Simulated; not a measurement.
# Nb3Tl3Si3, PBE: a self-consistent calculation at fixed positions

Program: an electronic-structure code (development build), plane waves with its own PAW datasets. The cell is a known structure type with other elements put in, at an estimated volume. It was generated, and needn't be a real material.

## Input

Lengths are in Å, energies in eV and positions fractional. Keys for the starting density, mixing and convergence are left out.

```yaml
crystal:
  lattice:
    - [7.057576, 0.0, 0.0]
    - [-3.528788, 6.112041, 0.0]
    - [0.0, 0.0, 3.908287]
  atoms:
    - { symbol: Nb, position: [0.589, 0.0, 0.5] }
    - { symbol: Nb, position: [0.411, 0.411, 0.5] }
    - { symbol: Nb, position: [0.0, 0.589, 0.5] }
    - { symbol: Tl, position: [0.242, 0.0, 0.0] }
    - { symbol: Tl, position: [0.758, 0.758, 0.0] }
    - { symbol: Tl, position: [0.0, 0.242, 0.0] }
    - { symbol: Si, position: [0.3333, 0.6667, 0.0] }
    - { symbol: Si, position: [0.6667, 0.3333, 0.0] }
    - { symbol: Si, position: [0.0, 0.0, 0.5] }
kpoints:
  mp_grid: { grid: [3, 3, 5], shift: [0.0, 0.0, 0.0] }
magnetization:
  spin_polarized: false
scf:
  occupations: { method: gaussian, width: 0.0343 }
  lower_state_search: "off"
hamiltonian:
  pseudopotentials: { kind: paw }
  xc: pbe
basis:
  ecutwfc: 420
```

## Result

- Free energy: -49890.9555 eV per cell, -5543.4395 eV per atom (its zero depends on the PAW datasets)
- Energy extrapolated to zero smearing: -49890.9522 eV per cell
- Valence electrons: 90
- k-points at the start of the run: 12
- Spin: not polarised

Electrons near each atom are the smooth valence density's integral over a sphere (radii in Å: Nb 1.40, Tl 1.40, Si 1.40). The spheres may overlap, only waves up to 11 Å⁻¹ are summed, and the values aren't ionic charges.

| Atom | Electrons |
|---|---|
| Nb 1 | 11.13 |
| Nb 2 | 11.13 |
| Nb 3 | 11.13 |
| Tl 4 | 11.62 |
| Tl 5 | 11.62 |
| Tl 6 | 11.62 |
| Si 7 | 3.37 |
| Si 8 | 3.37 |
| Si 9 | 3.74 |

Long-wave Fourier components of the smooth valence density, as its integral over the cell times exp(-iG·r), in electrons:

| h k l | d, Å | Re | Im |
|---|---|---|---|
| 0 1 0 | 6.112 | 4.42 | 0.00 |
| 1 0 0 | 6.112 | 4.42 | 0.00 |
| 1 -1 0 | 6.112 | 4.42 | 0.00 |
| 0 0 1 | 3.908 | 2.04 | 0.00 |
| 1 1 0 | 3.529 | -12.4 | 0.24 |
| 1 -2 0 | 3.529 | -12.4 | 0.24 |
| 2 -1 0 | 3.529 | -12.4 | -0.24 |
| 0 1 1 | 3.293 | 10.7 | 0.00 |
| 0 1 -1 | 3.293 | 10.7 | 0.00 |
| 1 0 1 | 3.293 | 10.7 | 0.00 |
| 1 0 -1 | 3.293 | 10.7 | 0.00 |
| 1 -1 1 | 3.293 | 10.7 | 0.00 |
| 1 -1 -1 | 3.293 | 10.7 | 0.00 |
| 0 2 0 | 3.056 | 5.88 | 0.00 |

This state isn't known to be the ground state.
